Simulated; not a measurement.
# Mn4Y2, r2SCAN: a self-consistent calculation at fixed positions

Program: an electronic-structure code (development build), plane waves with its own PAW datasets. The cell matches entry 1538723 of the Crystallography Open Database, at 0.995 times its volume per atom.

## Input

Lengths are in Å, energies in eV and positions fractional. Keys for the starting density, mixing and convergence are left out.

```yaml
crystal:
  lattice:
    - [0.0, 3.803182, 3.803182]
    - [3.803182, 0.0, 3.803182]
    - [3.803182, 3.803182, 0.0]
  atoms:
    - { symbol: Mn, position: [0.625, 0.625, 0.625] }
    - { symbol: Mn, position: [0.125, 0.625, 0.625] }
    - { symbol: Mn, position: [0.625, 0.625, 0.125] }
    - { symbol: Mn, position: [0.625, 0.125, 0.625] }
    - { symbol: "Y", position: [0.0, 0.0, 0.0] }
    - { symbol: "Y", position: [0.25, 0.25, 0.25] }
kpoints:
  mp_grid: { grid: [4, 4, 4], shift: [0.0, 0.0, 0.0] }
magnetization:
  spin_polarized: false
scf:
  occupations: { method: fermi_dirac, width: 0.0818 }
  lower_state_search: "off"
hamiltonian:
  pseudopotentials: { kind: paw }
  xc: r2scan
basis:
  ecutwfc: 500
```

## Result

- Free energy: -23331.2168 eV per cell, -3888.5361 eV per atom (its zero depends on the PAW datasets)
- Energy extrapolated to zero smearing: -23331.1079 eV per cell
- Valence electrons: 82
- k-points at the start of the run: 8
- Spin: not polarised

Electrons near each atom are the smooth valence density's integral over a sphere (radii in Å: Mn 1.40, Y 1.40). The spheres may overlap, only waves up to 11 Å⁻¹ are summed, and the values aren't ionic charges.

| Atom | Electrons |
|---|---|
| Mn 1 | 14.41 |
| Mn 2 | 14.41 |
| Mn 3 | 14.41 |
| Mn 4 | 14.41 |
| Y 5 | 8.92 |
| Y 6 | 8.92 |

Long-wave Fourier components of the smooth valence density, as its integral over the cell times exp(-iG·r), in electrons:

| h k l | d, Å | Re | Im |
|---|---|---|---|
| 0 0 1 | 4.391 | -10.2 | 10.2 |
| 0 1 0 | 4.391 | -10.2 | 10.2 |
| 1 0 0 | 4.391 | -10.2 | 10.2 |
| 1 1 1 | 4.391 | -10.2 | -10.2 |
| 0 1 -1 | 2.689 | 9.08 | 0.00 |
| 1 0 -1 | 2.689 | 9.08 | 0.00 |
| 1 1 2 | 2.689 | 9.08 | 0.00 |
| 1 2 1 | 2.689 | 9.08 | 0.00 |
| 1 -1 0 | 2.689 | 9.08 | 0.00 |
| 2 1 1 | 2.689 | 9.08 | 0.00 |
| 1 2 0 | 2.293 | 15.6 | 15.6 |
| 2 1 0 | 2.293 | 15.6 | 15.6 |
| 2 2 1 | 2.293 | 15.6 | -15.6 |
| 0 1 2 | 2.293 | 15.6 | 15.6 |

This state isn't known to be the ground state.
